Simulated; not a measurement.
# Mn2W, PBE with spin-orbit coupling: a self-consistent calculation at fixed positions

Program: an electronic-structure code (development build), plane waves with its own PAW datasets. The cell is a known structure type with other elements put in, at an estimated volume. It was generated, and needn't be a real material.

## Input

Lengths are in Å, energies in eV and positions fractional. Keys for the starting density, mixing and convergence are left out.

```yaml
crystal:
  lattice:
    - [0.0, 3.158699, 0.0]
    - [3.158699, 0.0, 0.0]
    - [1.579349, 1.579349, -3.896997]
  atoms:
    - { symbol: Mn, position: [0.3333, 0.3333, 0.3334], spin: 4.5, spin_axis: [-0.09767, 0.78631, -0.61007] }
    - { symbol: Mn, position: [0.6667, 0.6667, 0.6666], spin: 4.5, spin_axis: [-0.09767, 0.78631, -0.61007] }
    - { symbol: W, position: [0.0, 0.0, 0.0], spin: 1, spin_axis: [-0.09767, 0.78631, -0.61007] }
kpoints:
  mp_grid: { grid: [6, 6, 5], shift: [0.5, 0.5, 0.5] }
magnetization:
  noncollinear: true
  spin_orbit: true
scf:
  occupations: { method: fermi_dirac }
hamiltonian:
  pseudopotentials: { kind: paw_fr }
  xc: pbe
basis:
  ecutwfc: 420
```

## Result

- Free energy: -18206.7857 eV per cell, -6068.9286 eV per atom (its zero depends on the PAW datasets)
- Energy extrapolated to zero smearing: -18206.7202 eV per cell
- Valence electrons: 44
- k-points at the start of the run: 90
- Spin: spinor wavefunctions
- Total spin moment of the cell: about (1.5, 2.4, -0.4) μB

Electrons near each atom are the smooth valence density's integral over a sphere (radii in Å: Mn 1.40, W 1.40). The spheres may overlap, only waves up to 11 Å⁻¹ are summed, and the values aren't ionic charges. The spin moments are the program's own, under a smooth weight round each atom that overlaps its neighbours', so an atom can show some of a neighbour's spin and they needn't add up to the total.

| Atom | Electrons | Spin moment (x, y, z), μB |
|---|---|---|
| Mn 1 | 15.08 | 0.79, 1.24, -0.21 |
| Mn 2 | 15.08 | 0.79, 1.24, -0.21 |
| W 3 | 12.71 | -0.11, -0.17, 0.03 |

Long-wave Fourier components of the smooth valence density, as its integral over the cell times exp(-iG·r), in electrons:

| h k l | d, Å | Re | Im |
|---|---|---|---|
| 0 0 1 | 3.897 | -2.57 | 0.00 |
| 0 1 0 | 2.927 | -3.16 | 0.00 |
| 1 0 0 | 2.927 | -3.16 | 0.00 |
| 0 1 1 | 2.927 | -3.16 | 0.00 |
| 1 0 1 | 2.927 | -3.16 | 0.00 |
| 1 -1 0 | 2.233 | 21.4 | 0.00 |
| 1 1 1 | 2.233 | 21.4 | 0.00 |
| 0 1 -1 | 2.006 | 18.8 | 0.00 |
| 1 0 -1 | 2.006 | 18.8 | 0.00 |
| 0 1 2 | 2.006 | 18.8 | 0.00 |
| 1 0 2 | 2.006 | 18.8 | 0.00 |
| 0 0 2 | 1.948 | -3.62 | 0.00 |
| 1 1 0 | 1.938 | -3.55 | 0.00 |
| 1 -1 1 | 1.938 | -3.55 | 0.00 |

This state isn't known to be the ground state.
